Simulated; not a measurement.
# Ga4YN, a composed functional: a self-consistent calculation at fixed positions

Program: an electronic-structure code (development build), plane waves with its own PAW datasets. The cell is a known structure type with other elements put in, then strained and with its atoms displaced. It was generated, and needn't be a real material.

## Input

Lengths are in Å, energies in eV and positions fractional. Keys for the starting density, mixing and convergence are left out.

```yaml
crystal:
  lattice:
    - [4.165378, -0.010942, 0.005788]
    - [-2.092165, 3.753823, 0.004362]
    - [0.009213, 0.013337, 6.784348]
  atoms:
    - { symbol: Ga, position: [0.662084, 0.332048, 0.22479] }
    - { symbol: Ga, position: [0.665502, 0.346267, 0.77736] }
    - { symbol: Ga, position: [0.327492, 0.668397, 0.307063] }
    - { symbol: Ga, position: [0.344085, 0.670891, 0.689183] }
    - { symbol: "Y", position: [0.010745, 0.011579, 0.996663] }
    - { symbol: "N", position: [0.991653, 0.996938, 0.50672] }
kpoints:
  mp_grid: { grid: [5, 5, 3], shift: [0.0, 0.0, 0.5] }
magnetization:
  spin_polarized: false
scf:
  occupations: { method: gaussian, width: 0.2938 }
  lower_state_search: "off"
hamiltonian:
  pseudopotentials: { kind: paw }
  xc: { exchange: { rpbe: 0.58, rpw86: 0.42 }, correlation: pbe }
basis:
  ecutwfc: 420
```

## Result

- Free energy: -19449.1674 eV per cell, -3241.5279 eV per atom (its zero depends on the PAW datasets)
- Energy extrapolated to zero smearing: -19449.0945 eV per cell
- Valence electrons: 68
- k-points at the start of the run: 38
- Spin: not polarised

Electrons near each atom are the smooth valence density's integral over a sphere (radii in Å: Ga 1.40, Y 1.40, N 1.02). The spheres may overlap, only waves up to 11 Å⁻¹ are summed, and the values aren't ionic charges.

| Atom | Electrons |
|---|---|
| Ga 1 | 12.20 |
| Ga 2 | 12.21 |
| Ga 3 | 12.11 |
| Ga 4 | 12.11 |
| Y 5 | 8.96 |
| N 6 | 4.30 |

Long-wave Fourier components of the smooth valence density, as its integral over the cell times exp(-iG·r), in electrons:

| h k l | d, Å | Re | Im |
|---|---|---|---|
| 0 0 1 | 6.784 | -0.13 | 0.26 |
| 0 1 0 | 3.748 | -10.1 | 0.16 |
| 1 -1 0 | 3.649 | -8.85 | -0.41 |
| 1 0 0 | 3.633 | -10.3 | -0.24 |
| 0 0 2 | 3.392 | -23.0 | -0.13 |
| 0 1 1 | 3.286 | 3.32 | -9.45 |
| 0 1 -1 | 3.275 | 4.21 | -8.90 |
| 1 -1 1 | 3.214 | 3.98 | -7.20 |
| 1 -1 -1 | 3.213 | 4.10 | -10.3 |
| 1 0 1 | 3.208 | 3.28 | 7.63 |
| 1 0 -1 | 3.197 | 4.50 | 8.21 |
| 0 1 2 | 2.520 | 21.4 | 1.94 |
| 0 1 -2 | 2.510 | 20.6 | 2.54 |
| 1 -1 2 | 2.485 | 20.5 | 3.15 |

This state isn't known to be the ground state.
